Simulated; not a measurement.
# RbCdN3O6, a composed functional: a self-consistent calculation at fixed positions

Program: an electronic-structure code (development build), plane waves with its own PAW datasets. The cell is disordered. It was generated, and needn't be a real material.

## Input

Lengths are in Å, energies in eV and positions fractional. Keys for the starting density, mixing and convergence are left out.

```yaml
crystal:
  lattice:
    - [4.308603, 0.578241, -0.703289]
    - [0.848257, 6.164959, 0.624668]
    - [-0.66669, 0.34435, 6.369496]
  atoms:
    - { symbol: Rb, position: [0.835647, 0.445101, 0.154077] }
    - { symbol: Cd, position: [0.959507, 0.16504, 0.71004] }
    - { symbol: "N", position: [0.786893, 0.937877, 0.989886] }
    - { symbol: "N", position: [0.431259, 0.11369, 0.094819] }
    - { symbol: "N", position: [0.334481, 0.403673, 0.751035] }
    - { symbol: O, position: [0.861487, 0.877219, 0.315253] }
    - { symbol: O, position: [0.512897, 0.161647, 0.39929] }
    - { symbol: O, position: [0.263968, 0.858551, 0.036333] }
    - { symbol: O, position: [0.308777, 0.703619, 0.331397] }
    - { symbol: O, position: [0.198716, 0.721593, 0.779064] }
    - { symbol: O, position: [0.450792, 0.943771, 0.62006] }
kpoints:
  mp_grid: { grid: [5, 3, 3], shift: [0.0, 0.5, 0.0] }
magnetization:
  spin_polarized: false
scf:
  occupations: { method: fermi_dirac, width: 0.0966 }
  lower_state_search: "off"
hamiltonian:
  pseudopotentials: { kind: paw }
  xc: { exchange: r2scan, correlation: pbe }
basis:
  ecutwfc: 500
```

## Result

- Free energy: -16074.7867 eV per cell, -1461.3442 eV per atom (its zero depends on the PAW datasets)
- Energy extrapolated to zero smearing: -16074.6677 eV per cell
- Valence electrons: 80
- k-points at the start of the run: 23
- Spin: not polarised

Electrons near each atom are the smooth valence density's integral over a sphere (radii in Å: Rb 1.40, Cd 1.40, N 1.02, O 0.95). The spheres may overlap, only waves up to 11 Å⁻¹ are summed, and the values aren't ionic charges.

| Atom | Electrons |
|---|---|
| Rb 1 | 7.48 |
| Cd 2 | 18.40 |
| N 3 | 4.18 |
| N 4 | 4.20 |
| N 5 | 4.20 |
| O 6 | 5.19 |
| O 7 | 5.30 |
| O 8 | 5.26 |
| O 9 | 5.19 |
| O 10 | 5.24 |
| O 11 | 5.21 |

Long-wave Fourier components of the smooth valence density, as its integral over the cell times exp(-iG·r), in electrons:

| h k l | d, Å | Re | Im |
|---|---|---|---|
| 0 0 1 | 6.061 | 0.61 | 8.43 |
| 0 1 0 | 5.922 | 19.0 | -5.16 |
| 0 1 1 | 4.777 | 9.75 | 10.9 |
| 1 0 0 | 4.073 | 6.20 | -4.08 |
| 1 0 -1 | 3.976 | -3.72 | -12.1 |
| 1 1 0 | 3.938 | 11.5 | -2.80 |
| 0 1 -1 | 3.845 | -14.1 | -0.82 |
| 1 1 -1 | 3.550 | -8.40 | -12.3 |
| 1 1 1 | 3.100 | 7.84 | 8.53 |
| 1 -1 -1 | 3.098 | 16.5 | -10.2 |
| 0 0 2 | 3.031 | -16.1 | -6.52 |
| 1 0 1 | 2.991 | 7.34 | 10.4 |
| 1 -1 0 | 2.973 | -9.45 | 8.10 |
| 0 1 2 | 2.967 | -5.08 | 3.15 |

This state isn't known to be the ground state.
